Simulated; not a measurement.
# Sn4Si, r2SCAN: a self-consistent calculation at fixed positions

Program: an electronic-structure code (development build), plane waves with its own PAW datasets. The cell is a known structure type with other elements put in, then strained and with its atoms displaced. It was generated, and needn't be a real material.

## Input

Lengths are in Å, energies in eV and positions fractional. Keys for the starting density, mixing and convergence are left out.

```yaml
crystal:
  lattice:
    - [-3.357713, 3.407927, 3.314232]
    - [3.417497, -3.409971, 3.37606]
    - [3.363209, 3.415467, -3.316276]
  atoms:
    - { symbol: Sn, position: [0.33895, 0.363459, 0.349061] }
    - { symbol: Sn, position: [0.637846, 0.003429, 0.9961] }
    - { symbol: Sn, position: [0.00675, 0.012365, 0.660466] }
    - { symbol: Sn, position: [0.996652, 0.656074, 0.995041] }
    - { symbol: Si, position: [0.99652, 0.992644, 0.002633] }
kpoints:
  mp_grid: { grid: [4, 4, 4], shift: [0.5, 0.0, 0.0] }
magnetization:
  spin_polarized: false
scf:
  occupations: { method: fermi_dirac }
  lower_state_search: "off"
hamiltonian:
  pseudopotentials: { kind: paw }
  xc: r2scan
basis:
  ecutwfc: 500
```

## Result

- Free energy: -24781.9754 eV per cell, -4956.3951 eV per atom (its zero depends on the PAW datasets)
- Energy extrapolated to zero smearing: -24781.9592 eV per cell
- Valence electrons: 60
- k-points at the start of the run: 32
- Spin: not polarised

Electrons near each atom are the smooth valence density's integral over a sphere (radii in Å: Sn 1.40, Si 1.40). The spheres may overlap, only waves up to 11 Å⁻¹ are summed, and the values aren't ionic charges.

| Atom | Electrons |
|---|---|
| Sn 1 | 12.41 |
| Sn 2 | 12.40 |
| Sn 3 | 12.46 |
| Sn 4 | 12.55 |
| Si 5 | 5.67 |

Long-wave Fourier components of the smooth valence density, as its integral over the cell times exp(-iG·r), in electrons:

| h k l | d, Å | Re | Im |
|---|---|---|---|
| 0 0 1 | 4.813 | 12.2 | 0.94 |
| 1 -1 0 | 4.806 | 11.1 | 0.96 |
| 0 1 0 | 4.805 | 11.2 | -0.15 |
| 0 1 -1 | 4.778 | 12.0 | -0.83 |
| 1 0 0 | 4.775 | 11.5 | -1.12 |
| 1 0 -1 | 4.720 | 11.2 | 0.17 |
| 1 -1 1 | 3.412 | -18.2 | -1.82 |
| 1 -1 -1 | 3.390 | -20.0 | -1.94 |
| 1 1 -1 | 3.345 | -19.7 | 0.63 |
| 1 0 1 | 2.783 | -3.13 | 19.6 |
| 0 1 1 | 2.782 | -1.16 | 20.3 |
| 1 -2 1 | 2.781 | -4.92 | 19.9 |
| 1 -2 0 | 2.780 | -5.43 | 18.1 |
| 0 1 -2 | 2.767 | -1.83 | 19.5 |

This state isn't known to be the ground state.
